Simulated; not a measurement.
# Si2Os2Y, r2SCAN: a self-consistent calculation at fixed positions

Program: an electronic-structure code (development build), plane waves with its own PAW datasets. The cell is a known structure type with other elements put in, at an estimated volume. It was generated, and needn't be a real material.

## Input

Lengths are in Å, energies in eV and positions fractional. Keys for the starting density, mixing and convergence are left out.

```yaml
crystal:
  lattice:
    - [0.0, 4.110173, 0.0]
    - [4.110173, 0.0, 0.0]
    - [2.055087, 2.055087, -4.816458]
  atoms:
    - { symbol: Si, position: [0.381, 0.381, 0.238] }
    - { symbol: Si, position: [0.619, 0.619, 0.762] }
    - { symbol: Os, position: [0.75, 0.25, 0.5] }
    - { symbol: Os, position: [0.25, 0.75, 0.5] }
    - { symbol: "Y", position: [0.0, 0.0, 0.0] }
kpoints:
  mp_grid: { grid: [5, 5, 4], shift: [0.0, 0.0, 0.5] }
magnetization:
  spin_polarized: false
scf:
  occupations: { method: fermi_dirac }
  lower_state_search: "off"
hamiltonian:
  pseudopotentials: { kind: paw }
  xc: r2scan
basis:
  ecutwfc: 500
```

## Result

- Free energy: -27936.9053 eV per cell, -5587.3811 eV per atom (its zero depends on the PAW datasets)
- Energy extrapolated to zero smearing: -27936.8558 eV per cell
- Valence electrons: 51
- k-points at the start of the run: 30
- Spin: not polarised

Electrons near each atom are the smooth valence density's integral over a sphere (radii in Å: Si 1.40, Os 1.40, Y 1.40). The spheres may overlap, only waves up to 11 Å⁻¹ are summed, and the values aren't ionic charges.

| Atom | Electrons |
|---|---|
| Si 1 | 4.19 |
| Si 2 | 4.19 |
| Os 3 | 15.17 |
| Os 4 | 15.17 |
| Y 5 | 8.88 |

Long-wave Fourier components of the smooth valence density, as its integral over the cell times exp(-iG·r), in electrons:

| h k l | d, Å | Re | Im |
|---|---|---|---|
| 0 0 1 | 4.816 | -17.3 | 0.00 |
| 0 1 0 | 3.780 | 3.94 | 0.00 |
| 0 1 1 | 3.780 | 3.94 | 0.00 |
| 1 0 0 | 3.780 | 3.94 | 0.00 |
| 1 0 1 | 3.780 | 3.94 | 0.00 |
| 1 1 1 | 2.906 | -10.6 | 0.00 |
| 1 -1 0 | 2.906 | -10.6 | 0.00 |
| 0 1 2 | 2.530 | 4.93 | 0.00 |
| 0 1 -1 | 2.530 | 4.92 | 0.00 |
| 1 0 -1 | 2.530 | 4.92 | 0.00 |
| 1 0 2 | 2.530 | 4.93 | 0.00 |
| 1 1 0 | 2.488 | 18.7 | 0.00 |
| 1 1 2 | 2.488 | 18.7 | 0.00 |
| 1 -1 1 | 2.488 | 18.7 | 0.00 |

This state isn't known to be the ground state.
